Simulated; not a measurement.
# Rh3BLu, r2SCAN: a self-consistent calculation at fixed positions

Program: an electronic-structure code (development build), plane waves with its own PAW datasets. The cell is a slab in vacuum. It was generated, and needn't be a real material.

## Input

Lengths are in Å, energies in eV and positions fractional. Keys for the starting density, mixing and convergence are left out.

```yaml
crystal:
  lattice:
    - [5.699498, 0.0, 0.0]
    - [0.00869, 4.302599, 0.0]
    - [0.0, 0.0, 18.55066803]
  atoms:
    - { symbol: Rh, position: [0.123137, 0.509496, 0.46702391], spin: 1.0 }
    - { symbol: Rh, position: [0.881596, 0.982183, 0.54179548], spin: 1.0 }
    - { symbol: Rh, position: [0.612665, 0.53732, 0.45820452], spin: 1.0 }
    - { symbol: B, position: [0.8803, 0.499177, 0.53720126] }
    - { symbol: Lu, position: [0.344298, 0.00962, 0.53939381] }
kpoints:
  mp_grid: { grid: [3, 4, 1], shift: [0.5, 0.0, 0.0] }
magnetization:
  spin_polarized: true
scf:
  occupations: { method: fermi_dirac }
hamiltonian:
  pseudopotentials: { kind: paw }
  xc: r2scan
efield:
  axis: 3
  dipole_correction: true
basis:
  ecutwfc: 500
```

## Result

- Free energy: -34142.6452 eV per cell, -6828.5290 eV per atom (its zero depends on the PAW datasets)
- Energy extrapolated to zero smearing: -34142.5743 eV per cell
- Valence electrons: 79
- k-points at the start of the run: 7
- Spin: collinear
- Total spin moment of the cell: about 0.9 μB

Electrons near each atom are the smooth valence density's integral over a sphere (radii in Å: Rh 1.40, B 1.15, Lu 1.40). The spheres may overlap, only waves up to 11 Å⁻¹ are summed, and the values aren't ionic charges. The spin moments are the program's own, from other spheres that don't overlap.

| Atom | Electrons | Spin moment, μB |
|---|---|---|
| Rh 1 | 16.35 | 0.17 |
| Rh 2 | 16.34 | 0.13 |
| Rh 3 | 16.08 | 0.40 |
| B 4 | 3.07 | -0.01 |
| Lu 5 | 22.82 | -0.01 |

Long-wave Fourier components of the smooth valence density, as its integral over the cell times exp(-iG·r), in electrons:

| h k l | d, Å | Re | Im |
|---|---|---|---|
| 0 0 1 | 18.551 | -75.6 | 3.24 |
| 0 0 2 | 9.275 | 66.1 | -6.00 |
| 0 0 3 | 6.184 | -52.2 | 7.95 |
| 1 0 0 | 5.699 | -0.04 | -7.09 |
| 1 0 1 | 5.448 | 1.76 | 8.11 |
| 1 0 -1 | 5.448 | -1.70 | 5.97 |
| 1 0 2 | 4.856 | -3.30 | -8.69 |
| 1 0 -2 | 4.856 | 3.37 | -5.06 |
| 0 0 4 | 4.638 | 36.2 | -8.98 |
| 0 1 0 | 4.303 | 5.07 | 4.23 |
| 0 1 1 | 4.191 | -3.95 | 9.69 |
| 0 1 -1 | 4.191 | -5.64 | -17.8 |
| 1 0 3 | 4.191 | 4.47 | 8.50 |
| 1 0 -3 | 4.191 | -4.88 | 4.47 |

This state isn't known to be the ground state.
